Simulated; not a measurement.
# Bi2Se2SiSb2, a composed functional: a self-consistent calculation at fixed positions

Program: an electronic-structure code (development build), plane waves with its own PAW datasets. The cell is a stack of two films. It was generated, and needn't be a real material.

## Input

Lengths are in Å, energies in eV and positions fractional. Keys for the starting density, mixing and convergence are left out.

```yaml
crystal:
  lattice:
    - [4.276445, 0.020473, 0.051121]
    - [2.155952, 3.570192, 0.034015]
    - [0.173482, 0.033131, 13.812436]
  atoms:
    - { symbol: Bi, position: [0.801058, 0.069383, 0.205519] }
    - { symbol: Bi, position: [0.21155, 0.36405, 0.408632] }
    - { symbol: Se, position: [0.224502, 0.335211, 0.06932] }
    - { symbol: Se, position: [0.568981, 0.696652, 0.291004] }
    - { symbol: Si, position: [0.979239, 0.573258, 0.784427] }
    - { symbol: Sb, position: [0.576476, 0.342288, 0.871517] }
    - { symbol: Sb, position: [0.312399, 0.991964, 0.664677] }
kpoints:
  mp_grid: { grid: [5, 5, 2], shift: [0.0, 0.5, 0.5] }
magnetization:
  spin_polarized: false
scf:
  occupations: { method: fermi_dirac }
  lower_state_search: "off"
hamiltonian:
  pseudopotentials: { kind: paw }
  xc:
    exchange: { pbe: { weight: 1.0, kappa: 0.776, mu: 0.1953 } }
    correlation: pbe
basis:
  ecutwfc: 420
```

## Result

- Free energy: -49173.7230 eV per cell, -7024.8176 eV per atom (its zero depends on the PAW datasets)
- Energy extrapolated to zero smearing: -49173.6318 eV per cell
- Valence electrons: 96
- k-points at the start of the run: 25
- Spin: not polarised

Electrons near each atom are the smooth valence density's integral over a sphere (radii in Å: Bi 1.40, Se 1.40, Si 1.40, Sb 1.40). The spheres may overlap, only waves up to 11 Å⁻¹ are summed, and the values aren't ionic charges.

| Atom | Electrons |
|---|---|
| Bi 1 | 12.90 |
| Bi 2 | 12.70 |
| Se 3 | 14.80 |
| Se 4 | 15.26 |
| Si 5 | 3.24 |
| Sb 6 | 13.04 |
| Sb 7 | 12.93 |

Long-wave Fourier components of the smooth valence density, as its integral over the cell times exp(-iG·r), in electrons:

| h k l | d, Å | Re | Im |
|---|---|---|---|
| 0 0 1 | 13.809 | 5.51 | -16.8 |
| 0 0 2 | 6.905 | -18.6 | 3.76 |
| 0 0 3 | 4.603 | 7.76 | -0.74 |
| 1 1 0 | 3.681 | -10.6 | -0.53 |
| 1 0 0 | 3.650 | -15.1 | -11.7 |
| 1 1 1 | 3.578 | 9.45 | 19.9 |
| 0 1 0 | 3.560 | -4.59 | -17.0 |
| 1 0 1 | 3.545 | 7.36 | 3.34 |
| 1 1 -1 | 3.536 | 3.08 | 7.44 |
| 1 0 -1 | 3.513 | -8.16 | 8.26 |
| 0 0 4 | 3.452 | -12.1 | -0.81 |
| 0 1 1 | 3.451 | -2.21 | -8.23 |
| 0 1 -1 | 3.443 | -10.3 | -18.0 |
| 1 1 2 | 3.280 | -15.8 | 20.7 |

This state isn't known to be the ground state.
